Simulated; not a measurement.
# Li2Ta2O6, CAM-B3LYP: a self-consistent calculation at fixed positions

Program: an electronic-structure code (development build), plane waves with its own PAW datasets. The cell matches entry 2101846 of the Crystallography Open Database, at 1.046 times its volume per atom.

## Input

Lengths are in Å, energies in eV and positions fractional. Keys for the starting density, mixing and convergence are left out.

```yaml
crystal:
  lattice:
    - [2.616319, 4.531593, 0.0]
    - [-2.616319, 4.531593, 0.0]
    - [0.0, -3.021062, 4.664429]
  atoms:
    - { symbol: Li, position: [0.2808, 0.2808, 0.8424] }
    - { symbol: Li, position: [0.7808, 0.7808, 0.3424] }
    - { symbol: Ta, position: [0.0009, 0.0009, 0.0027] }
    - { symbol: Ta, position: [0.5009, 0.5009, 0.5027] }
    - { symbol: O, position: [0.11927, 0.3637, 0.2094] }
    - { symbol: O, position: [0.72643, 0.11927, 0.2094] }
    - { symbol: O, position: [0.3637, 0.72643, 0.2094] }
    - { symbol: O, position: [0.22643, 0.8637, 0.7094] }
    - { symbol: O, position: [0.8637, 0.61927, 0.7094] }
    - { symbol: O, position: [0.61927, 0.22643, 0.7094] }
kpoints:
  mp_grid: { grid: [3, 3, 2], shift: [0, 0, 0] }
magnetization:
  spin_polarized: false
scf:
  occupations: { method: fermi_dirac }
hamiltonian:
  pseudopotentials: { kind: paw }
  xc: cam_b3lyp
basis:
  ecutwfc: 420
```

## Result

The hybrid ran on the mesh above. Its free energy and density were then corrected to a 4×4×4 mesh, by adding the change that a BLYP run showed between the two meshes.

- Free energy: -23755.9420 eV per cell, -2375.5942 eV per atom (its zero depends on the PAW datasets)
- Valence electrons: 68
- k-points at the start of the run: 8
- Spin: not polarised

Electrons near each atom are the smooth valence density's integral over a sphere (radii in Å: Li 1.40, Ta 1.40, O 0.95). The spheres may overlap, only waves up to 11 Å⁻¹ are summed, and the values aren't ionic charges.

| Atom | Electrons |
|---|---|
| Li 1 | 3.10 |
| Li 2 | 3.10 |
| Ta 3 | 11.57 |
| Ta 4 | 11.57 |
| O 5 | 5.82 |
| O 6 | 5.82 |
| O 7 | 5.82 |
| O 8 | 5.82 |
| O 9 | 5.82 |
| O 10 | 5.82 |

Long-wave Fourier components of the smooth valence density, as its integral over the cell times exp(-iG·r), in electrons:

| h k l | d, Å | Re | Im |
|---|---|---|---|
| 0 1 -1 | 3.804 | 16.1 | -3.22 |
| 1 0 -1 | 3.804 | 16.1 | -3.22 |
| 1 1 0 | 3.804 | 16.1 | 3.22 |
| 1 1 -2 | 2.769 | 10.1 | 3.22 |
| 0 1 1 | 2.769 | 10.1 | -3.22 |
| 1 0 1 | 2.769 | 10.1 | -3.22 |
| 1 2 -1 | 2.616 | 2.60 | 0.00 |
| 1 -1 0 | 2.616 | 2.60 | 0.00 |
| 2 1 -1 | 2.616 | 2.60 | 0.00 |
| 0 0 2 | 2.332 | -11.5 | -8.18 |
| 1 2 -2 | 2.282 | -16.7 | 4.38 |
| 1 -1 1 | 2.282 | 16.7 | 4.38 |
| 1 -1 -1 | 2.282 | -16.7 | 4.38 |
| 2 1 -2 | 2.282 | 16.7 | -4.38 |

This state isn't known to be the ground state.
